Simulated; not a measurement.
# KSr, r2SCAN: a self-consistent calculation at fixed positions

Program: an electronic-structure code (development build), plane waves with its own PAW datasets. The cell is a known structure type with other elements put in, at an estimated volume. It was generated, and needn't be a real material.

## Input

Lengths are in Å, energies in eV and positions fractional. Keys for the starting density, mixing and convergence are left out.

```yaml
crystal:
  lattice:
    - [0.0, 3.374718, 3.374718]
    - [3.374718, 0.0, 3.374718]
    - [3.374718, 3.374718, 0.0]
  atoms:
    - { symbol: K, position: [0.0, 0.0, 0.0] }
    - { symbol: Sr, position: [0.5, 0.5, 0.5] }
kpoints:
  mp_grid: { grid: [5, 5, 5], shift: [0.0, 0.0, 0.0] }
magnetization:
  spin_polarized: false
scf:
  occupations: { method: fermi_dirac }
  lower_state_search: "off"
hamiltonian:
  pseudopotentials: { kind: paw }
  xc: r2scan
basis:
  ecutwfc: 500
```

## Result

- Free energy: -5096.0963 eV per cell, -2548.0482 eV per atom (its zero depends on the PAW datasets)
- Energy extrapolated to zero smearing: -5096.0514 eV per cell
- Valence electrons: 19
- k-points at the start of the run: 10
- Spin: not polarised

Electrons near each atom are the smooth valence density's integral over a sphere (radii in Å: K 1.40, Sr 1.40). The spheres may overlap, only waves up to 11 Å⁻¹ are summed, and the values aren't ionic charges.

| Atom | Electrons |
|---|---|
| K 1 | 7.93 |
| Sr 2 | 8.03 |

Long-wave Fourier components of the smooth valence density, as its integral over the cell times exp(-iG·r), in electrons:

| h k l | d, Å | Re | Im |
|---|---|---|---|
| 0 1 0 | 3.897 | 0.16 | 0.00 |
| 1 0 0 | 3.897 | 0.16 | 0.00 |
| 0 0 1 | 3.897 | 0.16 | 0.00 |
| 1 1 1 | 3.897 | 0.16 | 0.00 |
| 1 1 0 | 3.375 | 10.5 | 0.00 |
| 0 1 1 | 3.375 | 10.5 | 0.00 |
| 1 0 1 | 3.375 | 10.5 | 0.00 |
| 1 -1 0 | 2.386 | 7.36 | 0.00 |
| 0 1 -1 | 2.386 | 7.36 | 0.00 |
| 1 0 -1 | 2.386 | 7.36 | 0.00 |
| 1 2 1 | 2.386 | 7.36 | 0.00 |
| 2 1 1 | 2.386 | 7.36 | 0.00 |
| 1 1 2 | 2.386 | 7.36 | 0.00 |
| 0 2 1 | 2.035 | 0.61 | 0.00 |

This state isn't known to be the ground state.
